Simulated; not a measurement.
# P6LiTm2Rh, PBE: a self-consistent calculation at fixed positions

Program: an electronic-structure code (development build), plane waves with its own PAW datasets. The cell is a known structure type with other elements put in, at an estimated volume. It was generated, and needn't be a real material.

## Input

Lengths are in Å, energies in eV and positions fractional. Keys for the starting density, mixing and convergence are left out.

```yaml
crystal:
  lattice:
    - [0.0, 4.40011129, 4.40011129]
    - [4.40011129, 0.0, 4.40011129]
    - [4.40011129, 4.40011129, 0.0]
  atoms:
    - { symbol: P, position: [0.767, 0.233, 0.233], spin: 0.0 }
    - { symbol: P, position: [0.233, 0.767, 0.233], spin: 0.0 }
    - { symbol: P, position: [0.233, 0.767, 0.767], spin: 0.0 }
    - { symbol: P, position: [0.767, 0.233, 0.767], spin: 0.0 }
    - { symbol: P, position: [0.233, 0.233, 0.767], spin: 0.0 }
    - { symbol: P, position: [0.767, 0.767, 0.233], spin: 0.0 }
    - { symbol: Li, position: [0.5, 0.5, 0.5], spin: 0.0 }
    - { symbol: Tm, position: [0.25, 0.25, 0.25], spin: 2.0 }
    - { symbol: Tm, position: [0.75, 0.75, 0.75], spin: 2.0 }
    - { symbol: Rh, position: [0.0, 0.0, 0.0], spin: 1.0 }
kpoints:
  mp_grid: { grid: [4, 4, 4], shift: [0.0, 0.0, 0.0] }
magnetization:
  spin_polarized: true
scf:
  occupations: { method: fermi_dirac }
hamiltonian:
  pseudopotentials: { kind: paw }
  xc: pbe
basis:
  ecutwfc: 420
```

## Result

- Free energy: -36962.1222 eV per cell, -3696.2122 eV per atom (its zero depends on the PAW datasets)
- Energy extrapolated to zero smearing: -36961.8730 eV per cell
- Valence electrons: 96
- k-points at the start of the run: 8
- Spin: collinear
- Total spin moment of the cell: about 2.7 μB

Electrons near each atom are the smooth valence density's integral over a sphere (radii in Å: P 1.39, Li 1.40, Tm 1.40, Rh 1.40). The spheres may overlap, only waves up to 11 Å⁻¹ are summed, and the values aren't ionic charges. The spin moments are the program's own, from other spheres that don't overlap.

| Atom | Electrons | Spin moment, μB |
|---|---|---|
| P 1 | 4.94 | 0.00 |
| P 2 | 4.94 | 0.00 |
| P 3 | 4.94 | 0.00 |
| P 4 | 4.94 | 0.00 |
| P 5 | 4.94 | 0.00 |
| P 6 | 4.94 | 0.00 |
| Li 7 | 3.46 | 0.00 |
| Tm 8 | 20.80 | 1.33 |
| Tm 9 | 20.80 | 1.33 |
| Rh 10 | 18.41 | 0.00 |

Long-wave Fourier components of the smooth valence density, as its integral over the cell times exp(-iG·r), in electrons:

| h k l | d, Å | Re | Im |
|---|---|---|---|
| 0 0 1 | 5.081 | 14.0 | 0.00 |
| 0 1 0 | 5.081 | 14.0 | 0.00 |
| 1 0 0 | 5.081 | 14.0 | 0.00 |
| 1 1 1 | 5.081 | 14.0 | 0.00 |
| 0 1 1 | 4.400 | -15.3 | 0.00 |
| 1 0 1 | 4.400 | -15.3 | 0.00 |
| 1 1 0 | 4.400 | -15.3 | 0.00 |
| 0 1 -1 | 3.111 | 41.3 | 0.00 |
| 1 0 -1 | 3.111 | 41.3 | 0.00 |
| 1 1 2 | 3.111 | 41.3 | 0.00 |
| 1 2 1 | 3.111 | 41.3 | 0.00 |
| 1 -1 0 | 3.111 | 41.3 | 0.00 |
| 2 1 1 | 3.111 | 41.3 | 0.00 |
| 0 1 2 | 2.653 | 7.70 | 0.00 |

This state isn't known to be the ground state. An open f shell has many self-consistent states, and a run often ends in a higher one.
